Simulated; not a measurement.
# BSc2Si2, PBE with spin-orbit coupling: a self-consistent calculation at fixed positions

Program: an electronic-structure code (development build), plane waves with its own PAW datasets. The cell is a known structure type with other elements put in, at an estimated volume, with no exact symmetry. It was generated, and needn't be a real material.

## Input

Lengths are in Å, energies in eV and positions fractional. Keys for the starting density, mixing and convergence are left out.

```yaml
crystal:
  lattice:
    - [-0.01173149, 3.72244348, -0.01741793]
    - [3.70965831, -0.01173149, -0.02142413]
    - [1.88334194, 1.88330669, -5.91709108]
  atoms:
    - { symbol: B, position: [0.984635, 0.016092, 0.001733] }
    - { symbol: Sc, position: [0.344726, 0.369283, 0.303775] }
    - { symbol: Sc, position: [0.671152, 0.66521, 0.697884] }
    - { symbol: Si, position: [0.164024, 0.152938, 0.707897] }
    - { symbol: Si, position: [0.866032, 0.854745, 0.260942] }
kpoints:
  mp_grid: { grid: [5, 5, 3], shift: [0.0, 0.0, 0.0] }
magnetization:
  noncollinear: true
  spin_orbit: true
scf:
  occupations: { method: fermi_dirac }
hamiltonian:
  pseudopotentials: { kind: paw_fr }
  xc: pbe
basis:
  ecutwfc: 420
```

## Result

- Free energy: -5696.8745 eV per cell, -1139.3749 eV per atom (its zero depends on the PAW datasets)
- Energy extrapolated to zero smearing: -5696.8365 eV per cell
- Valence electrons: 33
- k-points at the start of the run: 38
- Spin: spinor wavefunctions, with every site's spin moment under 0.01 μB

Electrons near each atom are the smooth valence density's integral over a sphere (radii in Å: B 1.15, Sc 1.40, Si 1.40). The spheres may overlap, only waves up to 11 Å⁻¹ are summed, and the values aren't ionic charges.

| Atom | Electrons |
|---|---|
| B 1 | 3.41 |
| Sc 2 | 9.79 |
| Sc 3 | 9.70 |
| Si 4 | 4.10 |
| Si 5 | 4.33 |

Long-wave Fourier components of the smooth valence density, as its integral over the cell times exp(-iG·r), in electrons:

| h k l | d, Å | Re | Im |
|---|---|---|---|
| 0 0 1 | 5.897 | -4.63 | -0.10 |
| 1 0 1 | 3.559 | -4.91 | 0.69 |
| 0 1 1 | 3.550 | -3.76 | 0.90 |
| 1 0 0 | 3.540 | -3.52 | 0.35 |
| 0 1 0 | 3.527 | -4.64 | 0.69 |
| 0 0 2 | 2.949 | -10.3 | -0.42 |
| 1 0 2 | 2.716 | 10.8 | -0.76 |
| 0 1 2 | 2.714 | 11.1 | -1.78 |
| 1 0 -1 | 2.690 | 11.1 | -0.06 |
| 0 1 -1 | 2.683 | 10.8 | -1.03 |
| 1 -1 0 | 2.636 | 13.7 | 0.77 |
| 1 1 1 | 2.619 | 13.5 | -1.84 |
| 1 -1 -1 | 2.408 | -3.46 | -0.02 |
| 1 1 2 | 2.407 | -1.89 | 0.40 |

This state isn't known to be the ground state.
